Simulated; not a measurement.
# Au12In4, PBE: a self-consistent calculation at fixed positions

Program: an electronic-structure code (development build), plane waves with its own PAW datasets. The cell is a slab in vacuum. It was generated, and needn't be a real material.

## Input

Lengths are in Å, energies in eV and positions fractional. Keys for the starting density, mixing and convergence are left out.

```yaml
crystal:
  lattice:
    - [5.044803, 0.0, 0.0]
    - [0.004068, 5.718385, 0.0]
    - [0.0, 0.0, 16.22279]
  atoms:
    - { symbol: Au, position: [0.710311, 0.009654, 0.068012] }
    - { symbol: Au, position: [0.678649, 0.012057, 0.355006] }
    - { symbol: Au, position: [0.33742, 0.501561, 0.210733] }
    - { symbol: Au, position: [0.299773, 0.458844, 0.50047] }
    - { symbol: In, position: [0.321475, 0.979555, 0.220301] }
    - { symbol: In, position: [0.322483, 0.984826, 0.504334] }
    - { symbol: In, position: [0.704468, 0.511791, 0.073354] }
    - { symbol: In, position: [0.655601, 0.499761, 0.358712] }
    - { symbol: Au, position: [0.822783, 0.245885, 0.206772] }
    - { symbol: Au, position: [0.851015, 0.255131, 0.499256] }
    - { symbol: Au, position: [0.819799, 0.756561, 0.219272] }
    - { symbol: Au, position: [0.807489, 0.716467, 0.498688] }
    - { symbol: Au, position: [0.164369, 0.743498, 0.068486] }
    - { symbol: Au, position: [0.167592, 0.736613, 0.354859] }
    - { symbol: Au, position: [0.150955, 0.255521, 0.071618] }
    - { symbol: Au, position: [0.148265, 0.242806, 0.356321] }
kpoints:
  mp_grid: { grid: [4, 3, 1], shift: [0.0, 0.5, 0.0] }
magnetization:
  spin_polarized: false
scf:
  occupations: { method: fermi_dirac }
  lower_state_search: "off"
hamiltonian:
  pseudopotentials: { kind: paw }
  xc: pbe
basis:
  ecutwfc: 420
```

## Result

- Free energy: -180180.6881 eV per cell, -11261.2930 eV per atom (its zero depends on the PAW datasets)
- Energy extrapolated to zero smearing: -180180.5711 eV per cell
- Valence electrons: 280
- k-points at the start of the run: 7
- Spin: not polarised

Electrons near each atom are the smooth valence density's integral over a sphere (radii in Å: Au 1.40, In 1.40). The spheres may overlap, only waves up to 11 Å⁻¹ are summed, and the values aren't ionic charges.

| Atom | Electrons |
|---|---|
| Au 1 | 17.90 |
| Au 2 | 17.99 |
| Au 3 | 17.98 |
| Au 4 | 17.94 |
| In 5 | 11.62 |
| In 6 | 11.46 |
| In 7 | 11.58 |
| In 8 | 11.63 |
| Au 9 | 18.02 |
| Au 10 | 17.96 |
| Au 11 | 18.02 |
| Au 12 | 17.87 |
| Au 13 | 17.87 |
| Au 14 | 17.99 |
| Au 15 | 17.91 |
| Au 16 | 18.02 |

Long-wave Fourier components of the smooth valence density, as its integral over the cell times exp(-iG·r), in electrons:

| h k l | d, Å | Re | Im |
|---|---|---|---|
| 0 0 1 | 16.223 | -33.5 | -150 |
| 0 0 2 | 8.111 | 32.7 | -15.8 |
| 0 1 0 | 5.718 | -4.41 | -3.49 |
| 0 0 3 | 5.408 | -27.9 | -35.8 |
| 0 1 1 | 5.393 | 9.13 | 2.46 |
| 0 1 -1 | 5.393 | 8.01 | 4.32 |
| 1 0 0 | 5.045 | 21.6 | 4.11 |
| 1 0 1 | 4.817 | 3.98 | -9.77 |
| 1 0 -1 | 4.817 | -1.02 | 8.45 |
| 0 1 2 | 4.674 | -4.49 | -0.87 |
| 0 1 -2 | 4.674 | -2.60 | -9.89 |
| 1 0 2 | 4.284 | 13.9 | -4.81 |
| 1 0 -2 | 4.284 | 5.28 | 2.28 |
| 0 0 4 | 4.056 | 27.7 | -34.9 |

This state isn't known to be the ground state.
